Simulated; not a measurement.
# Pr2Se6Yb2, PBE: a self-consistent calculation at fixed positions

Program: an electronic-structure code (development build), plane waves with its own PAW datasets. The cell is disordered. It was generated, and needn't be a real material.

## Input

Lengths are in Å, energies in eV and positions fractional. Keys for the starting density, mixing and convergence are left out.

```yaml
crystal:
  lattice:
    - [6.792808, -0.772618, 0.828858]
    - [-0.499272, 7.285765, 1.064195]
    - [0.125958, -0.131882, 5.538342]
  atoms:
    - { symbol: Pr, position: [0.465033, 0.720873, 0.493561] }
    - { symbol: Pr, position: [0.355586, 0.398972, 0.066035] }
    - { symbol: Se, position: [0.955014, 0.549055, 0.117307] }
    - { symbol: Se, position: [0.14819, 0.229772, 0.602087] }
    - { symbol: Se, position: [0.437766, 0.040764, 0.851921] }
    - { symbol: Se, position: [0.625522, 0.143777, 0.399823] }
    - { symbol: Yb, position: [0.809106, 0.443414, 0.660133] }
    - { symbol: Yb, position: [0.026405, 0.881703, 0.38344] }
    - { symbol: Se, position: [0.766837, 0.909985, 0.861979] }
    - { symbol: Se, position: [0.930418, 0.191337, 0.049364] }
kpoints:
  mp_grid: { grid: [3, 3, 4], shift: [0.0, 0.0, 0.5] }
magnetization:
  spin_polarized: false
scf:
  occupations: { method: fermi_dirac }
  lower_state_search: "off"
hamiltonian:
  pseudopotentials: { kind: paw }
  xc: pbe
basis:
  ecutwfc: 420
```

## Result

- Free energy: -74278.1597 eV per cell, -7427.8160 eV per atom (its zero depends on the PAW datasets)
- Energy extrapolated to zero smearing: -74277.5297 eV per cell
- Valence electrons: 170
- k-points at the start of the run: 18
- Spin: not polarised

Electrons near each atom are the smooth valence density's integral over a sphere (radii in Å: Pr 1.40, Se 1.40, Yb 1.40). The spheres may overlap, only waves up to 11 Å⁻¹ are summed, and the values aren't ionic charges.

| Atom | Electrons |
|---|---|
| Pr 1 | 10.41 |
| Pr 2 | 10.40 |
| Se 3 | 14.97 |
| Se 4 | 14.99 |
| Se 5 | 14.93 |
| Se 6 | 15.00 |
| Yb 7 | 22.03 |
| Yb 8 | 22.00 |
| Se 9 | 14.92 |
| Se 10 | 15.11 |

Long-wave Fourier components of the smooth valence density, as its integral over the cell times exp(-iG·r), in electrons:

| h k l | d, Å | Re | Im |
|---|---|---|---|
| 0 1 0 | 7.207 | 13.9 | -20.0 |
| 1 0 0 | 6.701 | 26.3 | 24.0 |
| 0 0 1 | 5.424 | -8.91 | 7.78 |
| 1 -1 0 | 5.420 | -8.87 | -5.90 |
| 0 1 1 | 4.673 | 7.38 | -7.07 |
| 1 0 1 | 4.611 | -9.60 | -12.7 |
| 1 1 0 | 4.518 | -11.1 | -3.07 |
| 0 1 -1 | 4.059 | -13.8 | -4.88 |
| 1 0 -1 | 3.908 | 10.4 | 17.5 |
| 1 -1 1 | 3.885 | -6.95 | 15.6 |
| 1 1 1 | 3.884 | 8.40 | -14.1 |
| 1 -1 -1 | 3.785 | 0.51 | 19.1 |
| 0 2 0 | 3.603 | 12.7 | 9.14 |
| 1 -2 0 | 3.444 | 3.74 | 0.29 |

This state isn't known to be the ground state.
